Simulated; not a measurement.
# Ba2F2Hg2Bi2, r2SCAN with spin-orbit coupling: a self-consistent calculation at fixed positions

Program: an electronic-structure code (development build), plane waves with its own PAW datasets. The cell is a known structure type with other elements put in, at an estimated volume. It was generated, and needn't be a real material.

## Input

Lengths are in Å, energies in eV and positions fractional. Keys for the starting density, mixing and convergence are left out.

```yaml
crystal:
  lattice:
    - [4.706865, 0.0, 0.0]
    - [0.0, 4.706865, 0.0]
    - [0.0, 0.0, 10.370524]
  atoms:
    - { symbol: Ba, position: [0.75, 0.75, 0.35079] }
    - { symbol: Ba, position: [0.25, 0.25, 0.64921] }
    - { symbol: F, position: [0.25, 0.75, 0.5] }
    - { symbol: F, position: [0.75, 0.25, 0.5] }
    - { symbol: Hg, position: [0.25, 0.75, 0.0] }
    - { symbol: Hg, position: [0.75, 0.25, 0.0] }
    - { symbol: Bi, position: [0.25, 0.25, 0.16604] }
    - { symbol: Bi, position: [0.75, 0.75, 0.83396] }
kpoints:
  mp_grid: { grid: [4, 4, 2], shift: [0.5, 0.5, 0.5] }
magnetization:
  noncollinear: true
  spin_orbit: true
scf:
  occupations: { method: cold, width: 0.045 }
hamiltonian:
  pseudopotentials: { kind: paw_fr }
  xc: r2scan
basis:
  ecutwfc: 500
```

## Result

- Free energy: -65890.5366 eV per cell, -8236.3171 eV per atom (its zero depends on the PAW datasets)
- Energy extrapolated to zero smearing: -65890.5366 eV per cell
- Valence electrons: 104
- k-points at the start of the run: 3
- Spin: spinor wavefunctions, with every site's spin moment under 0.01 μB

Electrons near each atom are the smooth valence density's integral over a sphere (radii in Å: Ba 1.40, F 0.96, Hg 1.40, Bi 1.40). The spheres may overlap, only waves up to 11 Å⁻¹ are summed, and the values aren't ionic charges.

| Atom | Electrons |
|---|---|
| Ba 1 | 7.28 |
| Ba 2 | 7.28 |
| F 3 | 6.70 |
| F 4 | 6.70 |
| Hg 5 | 18.64 |
| Hg 6 | 18.64 |
| Bi 7 | 13.01 |
| Bi 8 | 13.01 |

Long-wave Fourier components of the smooth valence density, as its integral over the cell times exp(-iG·r), in electrons:

| h k l | d, Å | Re | Im |
|---|---|---|---|
| 0 0 1 | 10.370 | 28.2 | 0.00 |
| 0 0 2 | 5.185 | 31.2 | 0.00 |
| 0 1 1 | 4.286 | -9.75 | 0.00 |
| 0 1 -1 | 4.286 | 9.75 | 0.00 |
| 1 0 1 | 4.286 | -9.75 | 0.00 |
| 1 0 -1 | 4.286 | 9.75 | 0.00 |
| 0 1 2 | 3.485 | -24.2 | 0.00 |
| 0 1 -2 | 3.485 | 24.2 | 0.00 |
| 1 0 2 | 3.485 | -24.2 | 0.00 |
| 1 0 -2 | 3.485 | 24.2 | 0.00 |
| 0 0 3 | 3.457 | 5.72 | 0.00 |
| 1 1 0 | 3.328 | 13.1 | 0.00 |
| 1 -1 0 | 3.328 | -13.1 | 0.00 |
| 1 1 1 | 3.169 | 10.7 | 0.00 |

This state isn't known to be the ground state.
